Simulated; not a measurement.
# CsCdN3O6, PBE: a self-consistent calculation at fixed positions

Program: an electronic-structure code (development build), plane waves with its own PAW datasets. The cell is strained, with displaced atoms. It was generated, and needn't be a real material.

## Input

Lengths are in Å, energies in eV and positions fractional. Keys for the starting density, mixing and convergence are left out.

```yaml
crystal:
  lattice:
    - [5.316802, -0.028412, -0.070672]
    - [-0.028412, 5.35322, -0.024738]
    - [-0.070672, -0.024738, 5.480832]
  atoms:
    - { symbol: Cs, position: [0.998878, 0.007091, 0.004553] }
    - { symbol: Cd, position: [0.498355, 0.521351, 0.496357] }
    - { symbol: "N", position: [0.018686, 0.501667, 0.495051] }
    - { symbol: "N", position: [0.510625, 0.950342, 0.464006] }
    - { symbol: "N", position: [0.497561, 0.537071, 0.984261] }
    - { symbol: O, position: [0.978375, 0.242788, 0.503711] }
    - { symbol: O, position: [0.993847, 0.751725, 0.494182] }
    - { symbol: O, position: [0.481702, 0.000285, 0.252062] }
    - { symbol: O, position: [0.524897, 0.012009, 0.77749] }
    - { symbol: O, position: [0.222405, 0.510525, 0.016386] }
    - { symbol: O, position: [0.782981, 0.507356, 0.991903] }
kpoints:
  mp_grid: { grid: [4, 4, 4], shift: [0.5, 0.0, 0.5] }
magnetization:
  spin_polarized: false
scf:
  occupations: { method: gaussian, width: 0.144 }
  lower_state_search: "off"
hamiltonian:
  pseudopotentials: { kind: paw }
  xc: pbe
basis:
  ecutwfc: 420
```

## Result

- Free energy: -18460.2827 eV per cell, -1678.2075 eV per atom (its zero depends on the PAW datasets)
- Energy extrapolated to zero smearing: -18460.2395 eV per cell
- Valence electrons: 80
- k-points at the start of the run: 32
- Spin: not polarised

Electrons near each atom are the smooth valence density's integral over a sphere (radii in Å: Cs 1.40, Cd 1.40, N 1.02, O 0.95). The spheres may overlap, only waves up to 11 Å⁻¹ are summed, and the values aren't ionic charges.

| Atom | Electrons |
|---|---|
| Cs 1 | 6.74 |
| Cd 2 | 18.49 |
| N 3 | 5.23 |
| N 4 | 5.39 |
| N 5 | 4.73 |
| O 6 | 5.57 |
| O 7 | 5.66 |
| O 8 | 5.96 |
| O 9 | 5.35 |
| O 10 | 5.48 |
| O 11 | 5.44 |

Long-wave Fourier components of the smooth valence density, as its integral over the cell times exp(-iG·r), in electrons:

| h k l | d, Å | Re | Im |
|---|---|---|---|
| 0 0 1 | 5.479 | -14.2 | -1.43 |
| 0 1 0 | 5.353 | -14.9 | 4.60 |
| 1 0 0 | 5.315 | -13.3 | 0.69 |
| 1 0 -1 | 3.866 | 9.56 | -0.62 |
| 0 1 -1 | 3.847 | 6.21 | -1.67 |
| 0 1 1 | 3.811 | 7.91 | -2.56 |
| 1 -1 0 | 3.792 | 4.17 | 5.10 |
| 1 0 1 | 3.766 | 5.28 | -0.04 |
| 1 1 0 | 3.751 | 5.25 | -2.46 |
| 1 -1 -1 | 3.136 | -3.31 | -3.48 |
| 1 1 -1 | 3.132 | -3.35 | 0.55 |
| 1 -1 1 | 3.101 | -3.80 | -2.10 |
| 1 1 1 | 3.060 | -4.85 | 2.13 |
| 0 0 2 | 2.740 | 31.3 | 3.59 |

This state isn't known to be the ground state.
